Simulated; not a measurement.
# Ru2Ce2Si2, a composed functional: a self-consistent calculation at fixed positions

Program: an electronic-structure code (development build), plane waves with its own PAW datasets. The cell is strained, with displaced atoms. It was generated, and needn't be a real material.

## Input

Lengths are in Å, energies in eV and positions fractional. Keys for the starting density, mixing and convergence are left out.

```yaml
crystal:
  lattice:
    - [4.237443, -0.001057, 0.00675]
    - [-0.001057, 4.252022, -0.022836]
    - [0.011087, -0.03751, 6.95784]
  atoms:
    - { symbol: Ru, position: [0.736123, 0.25192, 0.000634] }
    - { symbol: Ru, position: [0.203458, 0.751471, 0.00226] }
    - { symbol: Ce, position: [0.251814, 0.245334, 0.68289] }
    - { symbol: Ce, position: [0.723955, 0.770641, 0.33002] }
    - { symbol: Si, position: [0.231936, 0.22903, 0.156124] }
    - { symbol: Si, position: [0.776231, 0.703451, 0.831621] }
kpoints:
  mp_grid: { grid: [4, 4, 3], shift: [0.0, 0.5, 0.0] }
magnetization:
  spin_polarized: false
scf:
  occupations: { method: fermi_dirac }
  lower_state_search: standard
hamiltonian:
  pseudopotentials: { kind: paw }
  xc: { exchange: r2scan, correlation: pbesol }
basis:
  ecutwfc: 500
```

## Result

- Free energy: -26282.7781 eV per cell, -4380.4630 eV per atom (its zero depends on the PAW datasets)
- Energy extrapolated to zero smearing: -26282.6009 eV per cell
- Valence electrons: 64
- k-points at the start of the run: 24
- Spin: not polarised

Electrons near each atom are the smooth valence density's integral over a sphere (radii in Å: Ru 1.40, Ce 1.40, Si 1.40). The spheres may overlap, only waves up to 11 Å⁻¹ are summed, and the values aren't ionic charges.

| Atom | Electrons |
|---|---|
| Ru 1 | 15.52 |
| Ru 2 | 15.58 |
| Ce 3 | 9.34 |
| Ce 4 | 9.30 |
| Si 5 | 3.94 |
| Si 6 | 4.02 |

Long-wave Fourier components of the smooth valence density, as its integral over the cell times exp(-iG·r), in electrons:

| h k l | d, Å | Re | Im |
|---|---|---|---|
| 0 0 1 | 6.957 | 23.7 | 0.22 |
| 0 1 0 | 4.252 | 0.74 | -0.13 |
| 1 0 0 | 4.237 | 1.90 | 0.36 |
| 0 1 -1 | 3.646 | -8.55 | 0.64 |
| 1 0 1 | 3.624 | 10.6 | 0.77 |
| 1 0 -1 | 3.614 | -4.57 | -0.92 |
| 0 1 1 | 3.611 | 7.30 | -1.73 |
| 0 0 2 | 3.479 | 13.3 | 0.06 |
| 1 -1 0 | 3.002 | -8.03 | -3.38 |
| 1 1 0 | 3.001 | 7.84 | 2.78 |
| 1 -1 1 | 2.766 | -18.6 | -3.91 |
| 1 1 -1 | 2.761 | 20.2 | 3.47 |
| 1 1 1 | 2.750 | 20.0 | 2.78 |
| 1 -1 -1 | 2.747 | -21.3 | -4.62 |

This state isn't known to be the ground state.
